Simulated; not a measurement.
# TeAu2Nb3S6, PBE with spin-orbit coupling: a self-consistent calculation at fixed positions

Program: an electronic-structure code (development build), plane waves with its own PAW datasets. The cell is a known structure type with other elements put in, then strained and with its atoms displaced. It was generated, and needn't be a real material.

## Input

Lengths are in Å, energies in eV and positions fractional. Keys for the starting density, mixing and convergence are left out.

```yaml
crystal:
  lattice:
    - [2.861687, 4.969817, 0.018081]
    - [-2.854083, 4.965427, 0.015566]
    - [0.003648, 0.028166, 8.31916]
  atoms:
    - { symbol: Te, position: [0.038787, 0.988164, 0.963034] }
    - { symbol: Au, position: [0.37564, 0.282093, 0.032611] }
    - { symbol: Au, position: [0.639833, 0.653495, 0.972929] }
    - { symbol: Nb, position: [0.404647, 0.651609, 0.49985] }
    - { symbol: Nb, position: [0.690103, 0.997529, 0.486387] }
    - { symbol: Nb, position: [0.025412, 0.359042, 0.496979] }
    - { symbol: S, position: [0.650345, 0.675743, 0.290443] }
    - { symbol: S, position: [0.622744, 0.67747, 0.705181] }
    - { symbol: S, position: [0.33638, 0.339081, 0.3137] }
    - { symbol: S, position: [0.3132, 0.380519, 0.651635] }
    - { symbol: S, position: [0.018463, 0.028513, 0.324134] }
    - { symbol: S, position: [0.985432, 0.034339, 0.692682] }
kpoints:
  mp_grid: { grid: [4, 4, 2], shift: [0.5, 0.0, 0.0] }
magnetization:
  noncollinear: true
  spin_orbit: true
scf:
  occupations: { method: fermi_dirac }
hamiltonian:
  pseudopotentials: { kind: paw_fr }
  xc: pbe
basis:
  ecutwfc: 420
```

## Result

- Free energy: -52433.7654 eV per cell, -4369.4804 eV per atom (its zero depends on the PAW datasets)
- Energy extrapolated to zero smearing: -52433.6843 eV per cell
- Valence electrons: 129
- k-points at the start of the run: 16
- Spin: spinor wavefunctions, with every site's spin moment under 0.01 μB

Electrons near each atom are the smooth valence density's integral over a sphere (radii in Å: Te 1.40, Au 1.40, Nb 1.40, S 1.32). The spheres may overlap, only waves up to 11 Å⁻¹ are summed, and the values aren't ionic charges.

| Atom | Electrons |
|---|---|
| Te 1 | 14.08 |
| Au 2 | 17.69 |
| Au 3 | 17.81 |
| Nb 4 | 11.90 |
| Nb 5 | 11.45 |
| Nb 6 | 11.82 |
| S 7 | 5.50 |
| S 8 | 5.76 |
| S 9 | 5.67 |
| S 10 | 5.81 |
| S 11 | 5.51 |
| S 12 | 5.58 |

Long-wave Fourier components of the smooth valence density, as its integral over the cell times exp(-iG·r), in electrons:

| h k l | d, Å | Re | Im |
|---|---|---|---|
| 0 0 1 | 8.319 | 1.50 | 1.12 |
| 1 1 0 | 4.968 | -0.50 | -6.83 |
| 1 0 0 | 4.958 | -11.8 | -1.33 |
| 0 1 0 | 4.951 | -2.38 | -1.65 |
| 1 1 1 | 4.278 | 6.33 | 1.57 |
| 1 0 1 | 4.266 | -9.58 | 1.91 |
| 0 1 1 | 4.260 | -3.33 | 0.67 |
| 1 1 -1 | 4.252 | -5.31 | -9.31 |
| 1 0 -1 | 4.251 | -3.40 | -5.25 |
| 0 1 -1 | 4.250 | 8.69 | -1.19 |
| 0 0 2 | 4.160 | 48.6 | 5.72 |
| 1 1 2 | 3.200 | 6.25 | 4.12 |
| 1 0 2 | 3.193 | -14.7 | 4.71 |
| 0 1 2 | 3.189 | -10.0 | 3.62 |

This state isn't known to be the ground state.
